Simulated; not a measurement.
# Te6Y2, r2SCAN: a self-consistent calculation at fixed positions

Program: an electronic-structure code (development build), plane waves with its own PAW datasets. The cell is a known structure type with other elements put in, then strained and with its atoms displaced. It was generated, and needn't be a real material.

## Input

Lengths are in Å, energies in eV and positions fractional. Keys for the starting density, mixing and convergence are left out.

```yaml
crystal:
  lattice:
    - [4.23955, -0.067983, 0.066943]
    - [2.321922, -12.450699, -0.21049]
    - [-0.067189, -0.082347, -4.036125]
  atoms:
    - { symbol: Te, position: [0.008573, 0.861878, 0.22543] }
    - { symbol: Te, position: [0.846274, 0.142087, 0.743061] }
    - { symbol: Te, position: [0.215454, 0.413293, 0.763686] }
    - { symbol: Te, position: [0.64284, 0.582144, 0.254209] }
    - { symbol: "Y", position: [0.103513, 0.664368, 0.765401] }
    - { symbol: "Y", position: [0.748127, 0.342319, 0.252753] }
    - { symbol: Te, position: [0.34722, 0.139521, 0.25764] }
    - { symbol: Te, position: [0.495015, 0.86208, 0.747116] }
kpoints:
  mp_grid: { grid: [4, 2, 5], shift: [0.0, 0.0, 0.5] }
magnetization:
  spin_polarized: false
scf:
  occupations: { method: fermi_dirac, width: 0.0131 }
  lower_state_search: "off"
hamiltonian:
  pseudopotentials: { kind: paw }
  xc: r2scan
basis:
  ecutwfc: 500
```

## Result

- Free energy: -49695.4280 eV per cell, -6211.9285 eV per atom (its zero depends on the PAW datasets)
- Energy extrapolated to zero smearing: -49695.4274 eV per cell
- Valence electrons: 118
- k-points at the start of the run: 22
- Spin: not polarised

Electrons near each atom are the smooth valence density's integral over a sphere (radii in Å: Te 1.40, Y 1.40). The spheres may overlap, only waves up to 11 Å⁻¹ are summed, and the values aren't ionic charges.

| Atom | Electrons |
|---|---|
| Te 1 | 14.20 |
| Te 2 | 14.19 |
| Te 3 | 14.34 |
| Te 4 | 14.33 |
| Y 5 | 8.85 |
| Y 6 | 8.89 |
| Te 7 | 14.17 |
| Te 8 | 14.19 |

Long-wave Fourier components of the smooth valence density, as its integral over the cell times exp(-iG·r), in electrons:

| h k l | d, Å | Re | Im |
|---|---|---|---|
| 0 1 0 | 12.404 | 1.79 | -0.49 |
| 0 2 0 | 6.202 | -4.07 | 0.89 |
| 1 1 0 | 4.199 | 1.16 | -0.70 |
| 1 0 0 | 4.153 | 0.57 | -0.50 |
| 0 3 0 | 4.135 | -26.2 | 0.21 |
| 0 0 1 | 4.032 | 1.76 | 0.06 |
| 0 1 1 | 3.881 | -0.25 | 2.38 |
| 1 2 0 | 3.822 | 3.56 | 2.15 |
| 0 1 -1 | 3.789 | -0.85 | 1.52 |
| 1 -1 0 | 3.720 | 1.63 | -0.27 |
| 0 2 1 | 3.445 | -7.80 | 1.44 |
| 0 2 -1 | 3.319 | 7.69 | 3.96 |
| 1 3 0 | 3.276 | -12.0 | -6.21 |
| 1 -2 0 | 3.170 | -12.5 | -4.60 |

This state isn't known to be the ground state.
